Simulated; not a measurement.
# P4Nb2, PBE: a self-consistent calculation at fixed positions

Program: an electronic-structure code (development build), plane waves with its own PAW datasets. The cell is a known structure type with other elements put in, then strained and with its atoms displaced. It was generated, and needn't be a real material.

## Input

Lengths are in Å, energies in eV and positions fractional. Keys for the starting density, mixing and convergence are left out.

```yaml
crystal:
  lattice:
    - [3.623507, -0.007875, 0.006474]
    - [-0.007875, 3.645101, 0.002049]
    - [0.01326, 0.004196, 7.408091]
  atoms:
    - { symbol: P, position: [0.991839, 0.550901, 0.343651] }
    - { symbol: P, position: [0.568591, 0.954921, 0.668557] }
    - { symbol: P, position: [0.024431, 0.104936, 0.018503] }
    - { symbol: P, position: [0.406502, 0.496038, 0.004348] }
    - { symbol: Nb, position: [0.010409, 0.402736, 0.759416] }
    - { symbol: Nb, position: [0.591064, 0.974264, 0.211287] }
kpoints:
  mp_grid: { grid: [5, 5, 3], shift: [0.5, 0.5, 0.5] }
magnetization:
  spin_polarized: false
scf:
  occupations: { method: cold, width: 0.0522 }
  lower_state_search: "off"
hamiltonian:
  pseudopotentials: { kind: paw }
  xc: pbe
basis:
  ecutwfc: 420
```

## Result

- Free energy: -12126.1601 eV per cell, -2021.0267 eV per atom (its zero depends on the PAW datasets)
- Energy extrapolated to zero smearing: -12126.1599 eV per cell
- Valence electrons: 46
- k-points at the start of the run: 38
- Spin: not polarised

Electrons near each atom are the smooth valence density's integral over a sphere (radii in Å: P 1.39, Nb 1.40). The spheres may overlap, only waves up to 11 Å⁻¹ are summed, and the values aren't ionic charges.

| Atom | Electrons |
|---|---|
| P 1 | 4.52 |
| P 2 | 4.55 |
| P 3 | 5.82 |
| P 4 | 5.41 |
| Nb 5 | 11.72 |
| Nb 6 | 11.87 |

Long-wave Fourier components of the smooth valence density, as its integral over the cell times exp(-iG·r), in electrons:

| h k l | d, Å | Re | Im |
|---|---|---|---|
| 0 0 1 | 7.408 | 7.44 | -0.12 |
| 0 0 2 | 3.704 | -12.8 | -3.45 |
| 0 1 0 | 3.645 | 0.95 | -3.54 |
| 1 0 0 | 3.623 | 1.93 | 3.38 |
| 0 1 1 | 3.272 | 6.54 | -11.9 |
| 0 1 -1 | 3.269 | -4.32 | 7.84 |
| 1 0 1 | 3.260 | 2.77 | 8.79 |
| 1 0 -1 | 3.250 | -4.62 | -10.8 |
| 0 1 2 | 2.599 | -0.12 | -4.30 |
| 0 1 -2 | 2.597 | -1.45 | 6.80 |
| 1 0 2 | 2.595 | 0.75 | 1.26 |
| 1 0 -2 | 2.586 | -3.05 | -8.42 |
| 1 -1 0 | 2.575 | -8.30 | 9.02 |
| 1 1 0 | 2.564 | -10.3 | -0.36 |

This state isn't known to be the ground state.
